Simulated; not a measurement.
# Os2Hf2, a composed functional: a self-consistent calculation at fixed positions

Program: an electronic-structure code (development build), plane waves with its own PAW datasets. The cell is strained, with displaced atoms. It was generated, and needn't be a real material.

## Input

Lengths are in Å, energies in eV and positions fractional. Keys for the starting density, mixing and convergence are left out.

```yaml
crystal:
  lattice:
    - [3.179101, -0.082008, -3.182054]
    - [0.003189, 3.284953, 0.085198]
    - [3.252588, 0.088387, 3.255541]
  atoms:
    - { symbol: Os, position: [0.997209, 0.510345, 0.491798] }
    - { symbol: Os, position: [0.535392, 0.505838, 0.003234] }
    - { symbol: Hf, position: [0.992148, 0.995388, 0.974494] }
    - { symbol: Hf, position: [0.492902, 0.983495, 0.494793] }
kpoints:
  mp_grid: { grid: [4, 6, 4], shift: [0.0, 0.0, 0.5] }
magnetization:
  spin_polarized: false
scf:
  occupations: { method: fermi_dirac }
  lower_state_search: "off"
hamiltonian:
  pseudopotentials: { kind: paw }
  xc: { exchange: { slater: 0.48, b88: 0.52 }, correlation: lyp }
basis:
  ecutwfc: 420
```

## Result

- Free energy: -53584.6808 eV per cell, -13396.1702 eV per atom (its zero depends on the PAW datasets)
- Energy extrapolated to zero smearing: -53584.6673 eV per cell
- Valence electrons: 84
- k-points at the start of the run: 48
- Spin: not polarised

Electrons near each atom are the smooth valence density's integral over a sphere (radii in Å: Os 1.40, Hf 1.40). The spheres may overlap, only waves up to 11 Å⁻¹ are summed, and the values aren't ionic charges.

| Atom | Electrons |
|---|---|
| Os 1 | 15.00 |
| Os 2 | 15.02 |
| Hf 3 | 24.34 |
| Hf 4 | 24.28 |

Long-wave Fourier components of the smooth valence density, as its integral over the cell times exp(-iG·r), in electrons:

| h k l | d, Å | Re | Im |
|---|---|---|---|
| 0 0 1 | 4.599 | -0.25 | 1.84 |
| 1 0 0 | 4.496 | 0.31 | 3.06 |
| 0 1 0 | 3.281 | 16.8 | 3.49 |
| 1 0 1 | 3.215 | 16.8 | 6.93 |
| 1 0 -1 | 3.215 | 17.0 | 0.52 |
| 0 1 1 | 2.721 | -0.12 | 1.20 |
| 1 -1 0 | 2.697 | -0.08 | -0.87 |
| 0 1 -1 | 2.624 | -0.15 | -3.97 |
| 1 1 0 | 2.607 | -0.12 | -2.70 |
| 1 -1 -1 | 2.359 | 42.0 | -4.23 |
| 0 0 2 | 2.300 | 40.2 | 5.74 |
| 1 1 1 | 2.298 | 40.1 | 4.08 |
| 1 -1 1 | 2.295 | 40.5 | 1.69 |
| 2 0 0 | 2.248 | 39.1 | 0.11 |

This state isn't known to be the ground state.
